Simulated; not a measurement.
# N8Be4Si4, a composed functional: a self-consistent calculation at fixed positions

Program: an electronic-structure code (development build), plane waves with its own PAW datasets. The cell is disordered. It was generated, and needn't be a real material.

## Input

Lengths are in Å, energies in eV and positions fractional. Keys for the starting density, mixing and convergence are left out.

```yaml
crystal:
  lattice:
    - [5.534714, -0.289288, 0.359513]
    - [-0.173442, 5.645803, -0.343631]
    - [-0.982271, -0.762661, 4.701151]
  atoms:
    - { symbol: "N", position: [0.044433, 0.81061, 0.403553] }
    - { symbol: "N", position: [0.361383, 0.226636, 0.061964] }
    - { symbol: "N", position: [0.924392, 0.940552, 0.90377] }
    - { symbol: "N", position: [0.325616, 0.462271, 0.36783] }
    - { symbol: Be, position: [0.996582, 0.3613, 0.11861] }
    - { symbol: Be, position: [0.815122, 0.062146, 0.276188] }
    - { symbol: Be, position: [0.760619, 0.180441, 0.717932] }
    - { symbol: Be, position: [0.3733, 0.05009, 0.667858] }
    - { symbol: "N", position: [0.205405, 0.061373, 0.281645] }
    - { symbol: "N", position: [0.196111, 0.799164, 0.821676] }
    - { symbol: "N", position: [0.244412, 0.680301, 0.147945] }
    - { symbol: "N", position: [0.629587, 0.357733, 0.323863] }
    - { symbol: Si, position: [0.241891, 0.422285, 0.760937] }
    - { symbol: Si, position: [0.584407, 0.773175, 0.433573] }
    - { symbol: Si, position: [0.863545, 0.570136, 0.68108] }
    - { symbol: Si, position: [0.56656, 0.756858, 0.93693] }
kpoints:
  mp_grid: { grid: [4, 4, 4], shift: [0.0, 0.5, 0.0] }
magnetization:
  spin_polarized: false
scf:
  occupations: { method: cold, width: 0.0607 }
  lower_state_search: "off"
hamiltonian:
  pseudopotentials: { kind: paw }
  xc: { exchange: pbe, correlation: lda }
basis:
  ecutwfc: 420
```

## Result

- Free energy: -6077.7516 eV per cell, -379.8595 eV per atom (its zero depends on the PAW datasets)
- Energy extrapolated to zero smearing: -6077.7516 eV per cell
- Valence electrons: 64
- k-points at the start of the run: 32
- Spin: not polarised

Electrons near each atom are the smooth valence density's integral over a sphere (radii in Å: N 1.02, Be 1.31, Si 1.40). The spheres may overlap, only waves up to 11 Å⁻¹ are summed, and the values aren't ionic charges.

| Atom | Electrons |
|---|---|
| N 1 | 4.59 |
| N 2 | 4.71 |
| N 3 | 4.75 |
| N 4 | 4.79 |
| Be 5 | 1.86 |
| Be 6 | 2.23 |
| Be 7 | 2.04 |
| Be 8 | 2.37 |
| N 9 | 4.59 |
| N 10 | 4.80 |
| N 11 | 4.79 |
| N 12 | 4.68 |
| Si 13 | 3.90 |
| Si 14 | 3.83 |
| Si 15 | 3.91 |
| Si 16 | 3.82 |

Long-wave Fourier components of the smooth valence density, as the integral over the cell of the density times exp(-iG·r), in electrons:

| h k l | d, Å | Re | Im |
|---|---|---|---|
| 0 1 0 | 5.496 | 0.94 | 5.44 |
| 1 0 0 | 5.468 | 1.19 | -12.4 |
| 0 0 1 | 4.700 | 1.65 | -7.42 |
| 1 -1 0 | 4.126 | 4.59 | -6.53 |
| 0 1 -1 | 4.045 | 9.31 | -2.12 |
| 1 0 -1 | 3.868 | 5.68 | -7.43 |
| 1 1 0 | 3.667 | 8.95 | 7.63 |
| 1 1 -1 | 3.324 | -1.56 | 4.00 |
| 1 0 1 | 3.323 | -4.22 | 0.91 |
| 0 1 1 | 3.233 | -0.87 | 2.72 |
| 1 -1 1 | 3.184 | -2.90 | -0.70 |
| 1 -1 -1 | 3.023 | 2.91 | 4.36 |
| 0 2 0 | 2.748 | -3.21 | 4.86 |
| 2 0 0 | 2.734 | -6.49 | -0.34 |

This state isn't known to be the ground state.
